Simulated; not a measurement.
# Fe2S8Nb4, PBE: a self-consistent calculation at fixed positions

Program: an electronic-structure code (development build), plane waves with its own PAW datasets. The cell is a known structure type with other elements put in, at an estimated volume. It was generated, and needn't be a real material.

## Input

Lengths are in Å, energies in eV and positions fractional. Keys for the starting density, mixing and convergence are left out.

```yaml
crystal:
  lattice:
    - [0.0, 5.206412, 5.206412]
    - [5.206412, 0.0, 5.206412]
    - [5.206412, 5.206412, 0.0]
  atoms:
    - { symbol: Fe, position: [0.125, 0.125, 0.125] }
    - { symbol: Fe, position: [0.875, 0.875, 0.875] }
    - { symbol: S, position: [0.2554, 0.2554, 0.2554] }
    - { symbol: S, position: [0.2662, 0.7446, 0.7446] }
    - { symbol: S, position: [0.2554, 0.2554, 0.7338] }
    - { symbol: S, position: [0.7446, 0.2662, 0.7446] }
    - { symbol: S, position: [0.7338, 0.2554, 0.2554] }
    - { symbol: S, position: [0.7446, 0.7446, 0.7446] }
    - { symbol: S, position: [0.2554, 0.7338, 0.2554] }
    - { symbol: S, position: [0.7446, 0.7446, 0.2662] }
    - { symbol: Nb, position: [0.5, 0.5, 0.5] }
    - { symbol: Nb, position: [0.0, 0.5, 0.5] }
    - { symbol: Nb, position: [0.5, 0.5, 0.0] }
    - { symbol: Nb, position: [0.5, 0.0, 0.5] }
kpoints:
  mp_grid: { grid: [3, 3, 3], shift: [0.0, 0.0, 0.0] }
magnetization:
  spin_polarized: false
scf:
  occupations: { method: methfessel_paxton, width: 0.14 }
  lower_state_search: "off"
hamiltonian:
  pseudopotentials: { kind: paw }
  xc: pbe
basis:
  ecutwfc: 420
```

## Result

- Free energy: -34394.8054 eV per cell, -2456.7718 eV per atom (its zero depends on the PAW datasets)
- Energy extrapolated to zero smearing: -34394.8052 eV per cell
- Valence electrons: 132
- k-points at the start of the run: 4
- Spin: not polarised

Electrons near each atom are the smooth valence density's integral over a sphere (radii in Å: Fe 1.40, S 1.32, Nb 1.40). The spheres may overlap, only waves up to 11 Å⁻¹ are summed, and the values aren't ionic charges.

| Atom | Electrons |
|---|---|
| Fe 1 | 15.52 |
| Fe 2 | 15.52 |
| S 3 | 5.46 |
| S 4 | 5.46 |
| S 5 | 5.46 |
| S 6 | 5.46 |
| S 7 | 5.46 |
| S 8 | 5.46 |
| S 9 | 5.46 |
| S 10 | 5.46 |
| Nb 11 | 11.25 |
| Nb 12 | 11.25 |
| Nb 13 | 11.25 |
| Nb 14 | 11.25 |

Long-wave Fourier components of the smooth valence density, as its integral over the cell times exp(-iG·r), in electrons:

| h k l | d, Å | Re | Im |
|---|---|---|---|
| 0 0 1 | 6.012 | -2.92 | 0.00 |
| 0 1 0 | 6.012 | -2.92 | 0.00 |
| 1 0 0 | 6.012 | -2.92 | 0.00 |
| 1 1 1 | 6.012 | 2.92 | 0.00 |
| 0 1 -1 | 3.682 | 25.2 | 0.00 |
| 1 0 -1 | 3.682 | 25.2 | 0.00 |
| 1 1 2 | 3.682 | -25.2 | 0.00 |
| 1 2 1 | 3.682 | -25.2 | 0.00 |
| 1 -1 0 | 3.682 | 25.2 | 0.00 |
| 2 1 1 | 3.682 | -25.2 | 0.00 |
| 0 1 2 | 3.140 | -30.3 | 0.00 |
| 0 2 1 | 3.140 | -30.3 | 0.00 |
| 1 0 2 | 3.140 | -30.3 | 0.00 |
| 1 1 -1 | 3.140 | 30.3 | 0.00 |

This state isn't known to be the ground state.
